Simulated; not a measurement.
# O2NaH2, a composed functional: a self-consistent calculation at fixed positions

Program: an electronic-structure code (development build), plane waves with its own PAW datasets. The cell is a crystal's, with a point defect. It was generated, and needn't be a real material.

## Input

Lengths are in Å, energies in eV and positions fractional. Keys for the starting density, mixing and convergence are left out.

```yaml
crystal:
  lattice:
    - [3.447114, 0.030125, 0.006596]
    - [0.030073, 3.512719, 0.012886]
    - [1.391766, 0.033524, 5.850039]
  atoms:
    - { symbol: O, position: [0.940691, 0.246583, 0.22932] }
    - { symbol: O, position: [0.062055, 0.752275, 0.774381] }
    - { symbol: Na, position: [0.510826, 0.752133, 0.169562] }
    - { symbol: H, position: [0.660113, 0.25116, 0.389021] }
    - { symbol: H, position: [0.327508, 0.745462, 0.614814] }
kpoints:
  mp_grid: { grid: [3, 3, 2], shift: [0, 0, 0] }
magnetization:
  spin_polarized: false
scf:
  occupations: { method: fermi_dirac }
hamiltonian:
  pseudopotentials: { kind: paw }
  xc: { exchange: pbe, correlation: pbe, exx: { coeff: 0.243 } }
basis:
  ecutwfc: 420
```

## Result

The hybrid ran on the mesh above. Its free energy and density were then corrected to a 5×5×3 mesh, by adding the change that a PBE run showed between the two meshes.

- Free energy: -2648.7611 eV per cell, -529.7522 eV per atom (its zero depends on the PAW datasets)
- Valence electrons: 23
- k-points at the start of the run: 10
- Spin: not polarised

Electrons near each atom are the smooth valence density's integral over a sphere (radii in Å: O 0.95, Na 1.40, H 0.66). The spheres may overlap, only waves up to 11 Å⁻¹ are summed, and the values aren't ionic charges.

| Atom | Electrons |
|---|---|
| O 1 | 5.54 |
| O 2 | 5.40 |
| Na 3 | 8.26 |
| H 4 | 0.67 |
| H 5 | 0.69 |

Long-wave Fourier components of the smooth valence density, as its integral over the cell times exp(-iG·r), in electrons:

| h k l | d, Å | Re | Im |
|---|---|---|---|
| 0 0 1 | 5.847 | 4.35 | -7.07 |
| 0 1 0 | 3.512 | 0.25 | 6.97 |
| 1 0 0 | 3.352 | 1.50 | 0.49 |
| 1 0 1 | 3.254 | 2.72 | 5.97 |
| 0 1 1 | 3.021 | -3.59 | 3.24 |
| 0 1 -1 | 3.001 | 3.71 | 3.47 |
| 0 0 2 | 2.924 | -11.9 | -5.43 |
| 1 0 -1 | 2.653 | -5.65 | -5.23 |
| 1 0 2 | 2.513 | -3.03 | 5.02 |
| 1 1 0 | 2.443 | 3.16 | -6.05 |
| 1 1 1 | 2.409 | -12.0 | -2.44 |
| 1 -1 0 | 2.407 | -3.01 | 6.04 |
| 1 -1 1 | 2.365 | 11.8 | 2.51 |
| 0 1 2 | 2.255 | 3.64 | -3.09 |

This state isn't known to be the ground state.
